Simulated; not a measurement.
# Li4Pb2Si2S8, PBE: a self-consistent calculation at fixed positions

Program: an electronic-structure code (development build), plane waves with its own PAW datasets. The cell is a slab in vacuum. It was generated, and needn't be a real material.

## Input

Lengths are in Å, energies in eV and positions fractional. Keys for the starting density, mixing and convergence are left out.

```yaml
crystal:
  lattice:
    - [10.160158, 0.0, 0.0]
    - [-0.904803, 5.965648, 0.0]
    - [0.0, 0.0, 14.293851]
  atoms:
    - { symbol: Li, position: [0.948793, 0.630035, 0.07542] }
    - { symbol: Li, position: [0.382692, 0.299509, 0.251979] }
    - { symbol: Li, position: [0.682094, 0.960695, 0.17432] }
    - { symbol: Li, position: [0.148961, 0.725606, 0.350229] }
    - { symbol: Pb, position: [0.547032, 0.465001, 0.019944] }
    - { symbol: Pb, position: [0.02682, 0.197495, 0.213265] }
    - { symbol: Si, position: [0.295104, 0.76522, 0.119292] }
    - { symbol: Si, position: [0.773709, 0.517187, 0.30743] }
    - { symbol: S, position: [0.829572, 0.284076, 0.067097] }
    - { symbol: S, position: [0.28432, 0.96088, 0.255703] }
    - { symbol: S, position: [0.28535, 0.441971, 0.142739] }
    - { symbol: S, position: [0.748549, 0.151951, 0.312406] }
    - { symbol: S, position: [0.12786, 0.895005, 0.040072] }
    - { symbol: S, position: [0.599255, 0.608249, 0.218106] }
    - { symbol: S, position: [0.483375, 0.928509, 0.057607] }
    - { symbol: S, position: [0.963217, 0.660266, 0.258579] }
kpoints:
  mp_grid: { grid: [2, 3, 1], shift: [0.5, 0.5, 0.0] }
magnetization:
  spin_polarized: false
scf:
  occupations: { method: fermi_dirac }
  lower_state_search: "off"
hamiltonian:
  pseudopotentials: { kind: paw }
  xc: pbe
basis:
  ecutwfc: 420
```

## Result

- Free energy: -33127.9554 eV per cell, -2070.4972 eV per atom (its zero depends on the PAW datasets)
- Energy extrapolated to zero smearing: -33127.8953 eV per cell
- Valence electrons: 96
- k-points at the start of the run: 3
- Spin: not polarised

Electrons near each atom are the smooth valence density's integral over a sphere (radii in Å: Li 1.40, Pb 1.40, Si 1.40, S 1.32). The spheres may overlap, only waves up to 11 Å⁻¹ are summed, and the values aren't ionic charges.

| Atom | Electrons |
|---|---|
| Li 1 | 2.89 |
| Li 2 | 3.17 |
| Li 3 | 2.87 |
| Li 4 | 2.75 |
| Pb 5 | 11.73 |
| Pb 6 | 11.78 |
| Si 7 | 3.93 |
| Si 8 | 3.46 |
| S 9 | 5.14 |
| S 10 | 5.41 |
| S 11 | 5.57 |
| S 12 | 5.28 |
| S 13 | 5.25 |
| S 14 | 5.26 |
| S 15 | 5.30 |
| S 16 | 5.41 |

Long-wave Fourier components of the smooth valence density, as its integral over the cell times exp(-iG·r), in electrons:

| h k l | d, Å | Re | Im |
|---|---|---|---|
| 0 0 1 | 14.294 | 38.7 | -63.1 |
| 1 0 0 | 10.045 | 0.48 | 0.66 |
| 1 0 1 | 8.219 | -10.5 | -10.6 |
| 1 0 -1 | 8.219 | -8.75 | 6.58 |
| 0 0 2 | 7.147 | -12.9 | -23.7 |
| 0 1 0 | 5.966 | -6.00 | -5.00 |
| 1 0 2 | 5.823 | -22.1 | 4.13 |
| 1 0 -2 | 5.823 | -10.7 | 0.47 |
| 0 1 1 | 5.505 | -11.8 | -1.24 |
| 0 1 -1 | 5.505 | -2.01 | -1.41 |
| 1 -1 0 | 5.505 | 1.66 | -3.49 |
| 1 -1 1 | 5.137 | 7.86 | -2.19 |
| 1 -1 -1 | 5.137 | 2.43 | -1.96 |
| 2 0 0 | 5.023 | 9.06 | -5.91 |

This state isn't known to be the ground state.
